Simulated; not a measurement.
# Tl2Au2P2Se6, PBEsol: a self-consistent calculation at fixed positions

Program: an electronic-structure code (development build), plane waves with its own PAW datasets. The cell is strained, with displaced atoms. It was generated, and needn't be a real material.

## Input

Lengths are in Å, energies in eV and positions fractional. Keys for the starting density, mixing and convergence are left out.

```yaml
crystal:
  lattice:
    - [5.823286, 3.60437, -0.087689]
    - [5.916195, -3.763032, -0.153163]
    - [-1.669435, -3.724314, -7.457868]
  atoms:
    - { symbol: Tl, position: [0.082655, 0.264205, 0.770707] }
    - { symbol: Tl, position: [0.938865, 0.733783, 0.226693] }
    - { symbol: Au, position: [0.232689, 0.789095, 0.005479] }
    - { symbol: Au, position: [0.757609, 0.239614, 0.98536] }
    - { symbol: P, position: [0.417391, 0.996763, 0.362262] }
    - { symbol: P, position: [0.655226, 0.961356, 0.671792] }
    - { symbol: Se, position: [0.375876, 0.240571, 0.192922] }
    - { symbol: Se, position: [0.583511, 0.732245, 0.832178] }
    - { symbol: Se, position: [0.983963, 0.804568, 0.676104] }
    - { symbol: Se, position: [0.532244, 0.66063, 0.328048] }
    - { symbol: Se, position: [0.004723, 0.19584, 0.330673] }
    - { symbol: Se, position: [0.487509, 0.316077, 0.681725] }
kpoints:
  mp_grid: { grid: [4, 3, 3], shift: [0.0, 0.0, 0.0] }
magnetization:
  spin_polarized: false
scf:
  occupations: { method: fermi_dirac }
  lower_state_search: "off"
hamiltonian:
  pseudopotentials: { kind: paw }
  xc: pbesol
basis:
  ecutwfc: 420
```

## Result

- Free energy: -82630.8609 eV per cell, -6885.9051 eV per atom (its zero depends on the PAW datasets)
- Energy extrapolated to zero smearing: -82630.8529 eV per cell
- Valence electrons: 170
- k-points at the start of the run: 19
- Spin: not polarised

Electrons near each atom are the smooth valence density's integral over a sphere (radii in Å: Tl 1.40, Au 1.40, P 1.39, Se 1.40). The spheres may overlap, only waves up to 11 Å⁻¹ are summed, and the values aren't ionic charges.

| Atom | Electrons |
|---|---|
| Tl 1 | 11.14 |
| Tl 2 | 11.12 |
| Au 3 | 17.77 |
| Au 4 | 17.80 |
| P 5 | 5.13 |
| P 6 | 5.03 |
| Se 7 | 15.26 |
| Se 8 | 14.90 |
| Se 9 | 15.25 |
| Se 10 | 15.06 |
| Se 11 | 14.88 |
| Se 12 | 15.10 |

Long-wave Fourier components of the smooth valence density, as its integral over the cell times exp(-iG·r), in electrons:

| h k l | d, Å | Re | Im |
|---|---|---|---|
| 0 0 1 | 7.458 | 18.8 | 1.15 |
| 0 1 0 | 6.005 | 6.03 | -0.61 |
| 1 0 -1 | 5.924 | 8.61 | 0.05 |
| 1 1 0 | 5.744 | 17.0 | -3.94 |
| 0 1 1 | 5.598 | -2.86 | 1.41 |
| 1 0 0 | 5.431 | -5.63 | -0.10 |
| 1 1 -1 | 5.084 | 32.2 | -7.33 |
| 1 1 1 | 4.157 | 4.38 | 0.27 |
| 1 0 -2 | 4.115 | 12.7 | 7.10 |
| 0 1 -1 | 4.099 | 7.35 | 1.72 |
| 0 0 2 | 3.729 | -34.8 | 5.69 |
| 0 1 2 | 3.726 | -1.68 | 0.58 |
| 1 -1 -1 | 3.682 | -29.9 | -1.01 |
| 1 0 1 | 3.645 | -11.7 | -2.79 |

This state isn't known to be the ground state.
